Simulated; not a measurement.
# Sr2H2Br2, a composed functional: a self-consistent calculation at fixed positions

Program: an electronic-structure code (development build), plane waves with its own PAW datasets. The cell is a known structure type with other elements put in, at an estimated volume. It was generated, and needn't be a real material.

## Input

Lengths are in Å, energies in eV and positions fractional. Keys for the starting density, mixing and convergence are left out.

```yaml
crystal:
  lattice:
    - [4.146246, 0.0, 0.0]
    - [0.0, 4.146246, 0.0]
    - [0.0, 0.0, 7.039517]
  atoms:
    - { symbol: Sr, position: [0.0, 0.5, 0.199] }
    - { symbol: Sr, position: [0.5, 0.0, 0.801] }
    - { symbol: H, position: [0.0, 0.0, 0.0] }
    - { symbol: H, position: [0.5, 0.5, 0.0] }
    - { symbol: Br, position: [0.0, 0.5, 0.66] }
    - { symbol: Br, position: [0.5, 0.0, 0.34] }
kpoints:
  mp_grid: { grid: [3, 3, 2], shift: [0, 0, 0] }
magnetization:
  spin_polarized: false
scf:
  occupations: { method: fermi_dirac }
hamiltonian:
  pseudopotentials: { kind: paw }
  xc:
    exchange: pbe
    correlation: pbe
    exx: [{ coeff: 0.258, omega: 1.108 }, { coeff: 0.084 }]
basis:
  ecutwfc: 420
```

## Result

The hybrid ran on the mesh above. Its free energy and density were then corrected to a 4×4×3 mesh, by adding the change that a PBE run showed between the two meshes.

- Free energy: -12702.2950 eV per cell, -2117.0492 eV per atom (its zero depends on the PAW datasets)
- Valence electrons: 36
- k-points at the start of the run: 6
- Spin: not polarised

Electrons near each atom are the smooth valence density's integral over a sphere (radii in Å: Sr 1.40, H 0.66, Br 1.40). The spheres may overlap, only waves up to 11 Å⁻¹ are summed, and the values aren't ionic charges.

| Atom | Electrons |
|---|---|
| Sr 1 | 8.04 |
| Sr 2 | 8.04 |
| H 3 | 0.66 |
| H 4 | 0.66 |
| Br 5 | 6.18 |
| Br 6 | 6.18 |

Long-wave Fourier components of the smooth valence density, as its integral over the cell times exp(-iG·r), in electrons:

| h k l | d, Å | Re | Im |
|---|---|---|---|
| 0 0 1 | 7.040 | 0.89 | 0.00 |
| 0 1 1 | 3.573 | 0.00 | 4.12 |
| 0 1 -1 | 3.573 | 0.00 | -4.12 |
| 1 0 1 | 3.573 | 0.00 | -4.12 |
| 1 0 -1 | 3.573 | 0.00 | 4.12 |
| 0 0 2 | 3.520 | -10.1 | 0.00 |
| 1 1 0 | 2.932 | -12.9 | 0.00 |
| 1 -1 0 | 2.932 | -12.9 | 0.00 |
| 1 1 1 | 2.707 | 1.47 | 0.00 |
| 1 1 -1 | 2.707 | 1.47 | 0.00 |
| 1 -1 1 | 2.707 | 1.47 | 0.00 |
| 1 -1 -1 | 2.707 | 1.47 | 0.00 |
| 0 1 2 | 2.683 | 0.00 | 8.92 |
| 0 1 -2 | 2.683 | 0.00 | -8.92 |

This state isn't known to be the ground state.
